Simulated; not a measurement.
# AuO2Ca2Cl2, a composed functional: a self-consistent calculation at fixed positions

Program: an electronic-structure code (development build), plane waves with its own PAW datasets. The cell is a known structure type with other elements put in, then strained and with its atoms displaced. It was generated, and needn't be a real material.

## Input

Lengths are in Å, energies in eV and positions fractional. Keys for the starting density, mixing and convergence are left out.

```yaml
crystal:
  lattice:
    - [0.092534, 3.894458, -0.016019]
    - [3.873912, 0.092534, 0.0441]
    - [1.897812, 2.024521, -7.173487]
  atoms:
    - { symbol: Au, position: [0.009317, 0.006082, 0.000277] }
    - { symbol: O, position: [0.496324, 0.005128, 0.995652] }
    - { symbol: O, position: [0.981962, 0.491625, 0.001321] }
    - { symbol: Ca, position: [0.400792, 0.39005, 0.202184] }
    - { symbol: Ca, position: [0.596223, 0.620513, 0.796085] }
    - { symbol: Cl, position: [0.183451, 0.186087, 0.632417] }
    - { symbol: Cl, position: [0.80903, 0.814554, 0.364858] }
kpoints:
  mp_grid: { grid: [5, 5, 3], shift: [0.5, 0.5, 0.0] }
magnetization:
  spin_polarized: false
scf:
  occupations: { method: fermi_dirac }
  lower_state_search: "off"
hamiltonian:
  pseudopotentials: { kind: paw }
  xc: { exchange: r2scan, correlation: pbe }
basis:
  ecutwfc: 500
```

## Result

- Free energy: -20116.3810 eV per cell, -2873.7687 eV per atom (its zero depends on the PAW datasets)
- Energy extrapolated to zero smearing: -20116.3630 eV per cell
- Valence electrons: 65
- k-points at the start of the run: 38
- Spin: not polarised

Electrons near each atom are the smooth valence density's integral over a sphere (radii in Å: Au 1.40, O 0.95, Ca 1.40, Cl 1.28). The spheres may overlap, only waves up to 11 Å⁻¹ are summed, and the values aren't ionic charges.

| Atom | Electrons |
|---|---|
| Au 1 | 18.90 |
| O 2 | 5.92 |
| O 3 | 5.92 |
| Ca 4 | 8.51 |
| Ca 5 | 8.51 |
| Cl 6 | 6.34 |
| Cl 7 | 6.34 |

Long-wave Fourier components of the smooth valence density, as its integral over the cell times exp(-iG·r), in electrons:

| h k l | d, Å | Re | Im |
|---|---|---|---|
| 0 0 1 | 7.186 | 25.5 | 0.04 |
| 1 0 1 | 3.765 | 7.30 | -0.57 |
| 0 1 0 | 3.759 | 7.51 | -0.62 |
| 1 0 0 | 3.747 | 6.45 | -0.35 |
| 0 1 1 | 3.715 | 6.38 | -0.44 |
| 0 0 2 | 3.593 | 11.8 | 0.01 |
| 0 1 -1 | 3.046 | 9.63 | -1.08 |
| 1 0 2 | 3.034 | 8.83 | -0.84 |
| 1 0 -1 | 3.007 | 8.37 | -0.16 |
| 0 1 2 | 2.976 | 7.63 | -0.70 |
| 1 1 1 | 2.812 | 19.4 | -1.85 |
| 1 -1 0 | 2.681 | 18.2 | -0.14 |
| 1 1 0 | 2.628 | 0.44 | -1.79 |
| 1 1 2 | 2.609 | 1.97 | -2.01 |

This state isn't known to be the ground state.
